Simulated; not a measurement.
# CoGa, PBE: a self-consistent calculation at fixed positions

Program: an electronic-structure code (development build), plane waves with its own PAW datasets. The cell matches entry 1540151 of the Crystallography Open Database, at 1.037 times its volume per atom.

## Input

Lengths are in Å, energies in eV and positions fractional. Keys for the starting density, mixing and convergence are left out.

```yaml
crystal:
  lattice:
    - [2.912683, 0.0, 0.0]
    - [0.0, 2.912683, 0.0]
    - [0.0, 0.0, 2.912683]
  atoms:
    - { symbol: Co, position: [0.0, 0.0, 0.0] }
    - { symbol: Ga, position: [0.5, 0.5, 0.5] }
kpoints:
  mp_grid: { grid: [6, 6, 6], shift: [0.0, 0.0, 0.0] }
magnetization:
  spin_polarized: false
scf:
  occupations: { method: cold, width: 0.1834 }
  lower_state_search: "off"
hamiltonian:
  pseudopotentials: { kind: paw }
  xc: pbe
basis:
  ecutwfc: 420
```

## Result

- Free energy: -8909.6785 eV per cell, -4454.8393 eV per atom (its zero depends on the PAW datasets)
- Energy extrapolated to zero smearing: -8909.6775 eV per cell
- Valence electrons: 30
- k-points at the start of the run: 20
- Spin: not polarised

Electrons near each atom are the smooth valence density's integral over a sphere (radii in Å: Co 1.39, Ga 1.40). The spheres may overlap, only waves up to 11 Å⁻¹ are summed, and the values aren't ionic charges.

| Atom | Electrons |
|---|---|
| Co 1 | 17.10 |
| Ga 2 | 12.62 |

Long-wave Fourier components of the smooth valence density, as its integral over the cell times exp(-iG·r), in electrons:

| h k l | d, Å | Re | Im |
|---|---|---|---|
| 0 0 1 | 2.913 | 3.52 | 0.00 |
| 0 1 0 | 2.913 | 3.52 | 0.00 |
| 1 0 0 | 2.913 | 3.52 | 0.00 |
| 0 1 1 | 2.060 | 16.9 | 0.00 |
| 0 1 -1 | 2.060 | 16.9 | 0.00 |
| 1 0 1 | 2.060 | 16.9 | 0.00 |
| 1 0 -1 | 2.060 | 16.9 | 0.00 |
| 1 1 0 | 2.060 | 16.9 | 0.00 |
| 1 -1 0 | 2.060 | 16.9 | 0.00 |
| 1 1 1 | 1.682 | 2.12 | 0.00 |
| 1 1 -1 | 1.682 | 2.12 | 0.00 |
| 1 -1 1 | 1.682 | 2.12 | 0.00 |
| 1 -1 -1 | 1.682 | 2.12 | 0.00 |
| 0 0 2 | 1.456 | 12.0 | 0.00 |

This state isn't known to be the ground state.
